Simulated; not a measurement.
# Ru5Na, revPBE: a self-consistent calculation at fixed positions

Program: an electronic-structure code (development build), plane waves with its own PAW datasets. The cell is a known structure type with other elements put in, at an estimated volume. It was generated, and needn't be a real material.

## Input

Lengths are in Å, energies in eV and positions fractional. Keys for the starting density, mixing and convergence are left out.

```yaml
crystal:
  lattice:
    - [2.58239942, 4.47284316, 0.0]
    - [-2.58239942, 4.47284316, 0.0]
    - [0.0, 0.0, 4.21507072]
  atoms:
    - { symbol: Ru, position: [0.3333, 0.3334, 0.0] }
    - { symbol: Ru, position: [0.6666, 0.6667, 0.0] }
    - { symbol: Ru, position: [0.5, 0.5, 0.5] }
    - { symbol: Ru, position: [0.5, 0.0, 0.5] }
    - { symbol: Ru, position: [0.0, 0.5, 0.5] }
    - { symbol: Na, position: [0.0, 0.0, 0.0] }
kpoints:
  mp_grid: { grid: [4, 4, 4], shift: [0.0, 0.0, 0.5] }
magnetization:
  spin_polarized: false
scf:
  occupations: { method: gaussian, width: 0.1785 }
  lower_state_search: "off"
hamiltonian:
  pseudopotentials: { kind: paw }
  xc: revpbe
basis:
  ecutwfc: 420
```

## Result

- Free energy: -30903.5158 eV per cell, -5150.5860 eV per atom (its zero depends on the PAW datasets)
- Energy extrapolated to zero smearing: -30903.4190 eV per cell
- Valence electrons: 89
- k-points at the start of the run: 14
- Spin: not polarised

Electrons near each atom are the smooth valence density's integral over a sphere (radii in Å: Ru 1.40, Na 1.40). The spheres may overlap, only waves up to 11 Å⁻¹ are summed, and the values aren't ionic charges.

| Atom | Electrons |
|---|---|
| Ru 1 | 15.27 |
| Ru 2 | 15.27 |
| Ru 3 | 15.40 |
| Ru 4 | 15.40 |
| Ru 5 | 15.40 |
| Na 6 | 8.45 |

Long-wave Fourier components of the smooth valence density, as its integral over the cell times exp(-iG·r), in electrons:

| h k l | d, Å | Re | Im |
|---|---|---|---|
| 0 1 0 | 4.473 | -17.4 | 0.00 |
| 1 0 0 | 4.473 | -17.4 | 0.00 |
| 1 1 0 | 4.473 | -17.4 | 0.00 |
| 0 0 1 | 4.215 | -4.70 | 0.00 |
| 0 1 1 | 3.068 | 6.69 | 0.00 |
| 0 1 -1 | 3.068 | 6.69 | 0.00 |
| 1 0 1 | 3.068 | 6.69 | 0.00 |
| 1 0 -1 | 3.068 | 6.69 | 0.00 |
| 1 1 1 | 3.068 | 6.69 | 0.00 |
| 1 1 -1 | 3.068 | 6.69 | 0.00 |
| 1 -1 0 | 2.582 | 14.5 | 0.01 |
| 1 2 0 | 2.582 | 14.5 | -0.01 |
| 2 1 0 | 2.582 | 14.5 | 0.01 |
| 0 2 0 | 2.236 | 19.5 | 0.00 |

This state isn't known to be the ground state.
